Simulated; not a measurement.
# Ba4Bi4Zn2, a composed functional: a self-consistent calculation at fixed positions

Program: an electronic-structure code (development build), plane waves with its own PAW datasets. The cell is strained, with displaced atoms. It was generated, and needn't be a real material.

## Input

Lengths are in Å, energies in eV and positions fractional. Keys for the starting density, mixing and convergence are left out.

```yaml
crystal:
  lattice:
    - [0.026, 0.043198, 7.221142]
    - [7.351104, -3.749331, 3.61466]
    - [7.325321, 3.749758, -3.56212]
  atoms:
    - { symbol: Ba, position: [0.334939, 6.6e-05, 0.665943] }
    - { symbol: Ba, position: [0.67181, 0.926975, 0.371327] }
    - { symbol: Ba, position: [0.226674, 0.702918, 0.074141] }
    - { symbol: Ba, position: [0.810363, 0.34489, 0.966908] }
    - { symbol: Bi, position: [0.252215, 0.844948, 0.409987] }
    - { symbol: Bi, position: [0.706116, 0.216657, 0.591758] }
    - { symbol: Bi, position: [0.222911, 0.380989, 0.833115] }
    - { symbol: Bi, position: [0.787121, 0.591592, 0.17735] }
    - { symbol: Zn, position: [0.245287, 0.511652, 0.498662] }
    - { symbol: Zn, position: [0.742295, 0.480255, 0.463471] }
kpoints:
  mp_grid: { grid: [2, 2, 2], shift: [0, 0, 0] }
magnetization:
  spin_polarized: false
scf:
  occupations: { method: cold, width: 0.0479 }
hamiltonian:
  pseudopotentials: { kind: paw }
  xc:
    exchange: pbe
    correlation: pbe
    exx: [{ coeff: 0.196, omega: 0.533 }, { coeff: 0.08 }]
basis:
  ecutwfc: 420
```

## Result

The hybrid ran on the mesh above. Its free energy and density were then corrected to a 4×3×3 mesh, by adding the change that a PBE run showed between the two meshes.

- Free energy: -80049.7009 eV per cell, -8004.9701 eV per atom (its zero depends on the PAW datasets)
- Valence electrons: 124
- k-points at the start of the run: 8
- Spin: not polarised

Electrons near each atom are the smooth valence density's integral over a sphere (radii in Å: Ba 1.40, Bi 1.40, Zn 1.40). The spheres may overlap, only waves up to 11 Å⁻¹ are summed, and the values aren't ionic charges.

| Atom | Electrons |
|---|---|
| Ba 1 | 7.37 |
| Ba 2 | 7.32 |
| Ba 3 | 7.35 |
| Ba 4 | 7.33 |
| Bi 5 | 13.01 |
| Bi 6 | 13.02 |
| Bi 7 | 12.87 |
| Bi 8 | 13.01 |
| Zn 9 | 11.03 |
| Zn 10 | 11.30 |

Long-wave Fourier components of the smooth valence density, as its integral over the cell times exp(-iG·r), in electrons:

| h k l | d, Å | Re | Im |
|---|---|---|---|
| 0 1 1 | 7.338 | 22.6 | 2.13 |
| 0 1 0 | 6.708 | -24.4 | 0.04 |
| 0 0 1 | 6.708 | -26.2 | -3.68 |
| 1 1 0 | 6.497 | 5.90 | -7.45 |
| 1 0 -1 | 6.461 | -2.90 | 1.99 |
| 1 0 0 | 5.247 | -1.92 | -0.90 |
| 1 1 -1 | 5.185 | -1.01 | -0.53 |
| 1 1 1 | 4.279 | -25.4 | -2.77 |
| 1 -1 -1 | 4.258 | 27.3 | 3.60 |
| 1 2 0 | 4.245 | 16.8 | -1.62 |
| 1 0 -2 | 4.224 | -17.1 | -0.90 |
| 0 2 1 | 4.104 | -24.5 | -10.0 |
| 0 1 2 | 4.104 | -14.4 | -2.41 |
| 1 2 1 | 4.064 | 11.8 | 11.5 |

This state isn't known to be the ground state.
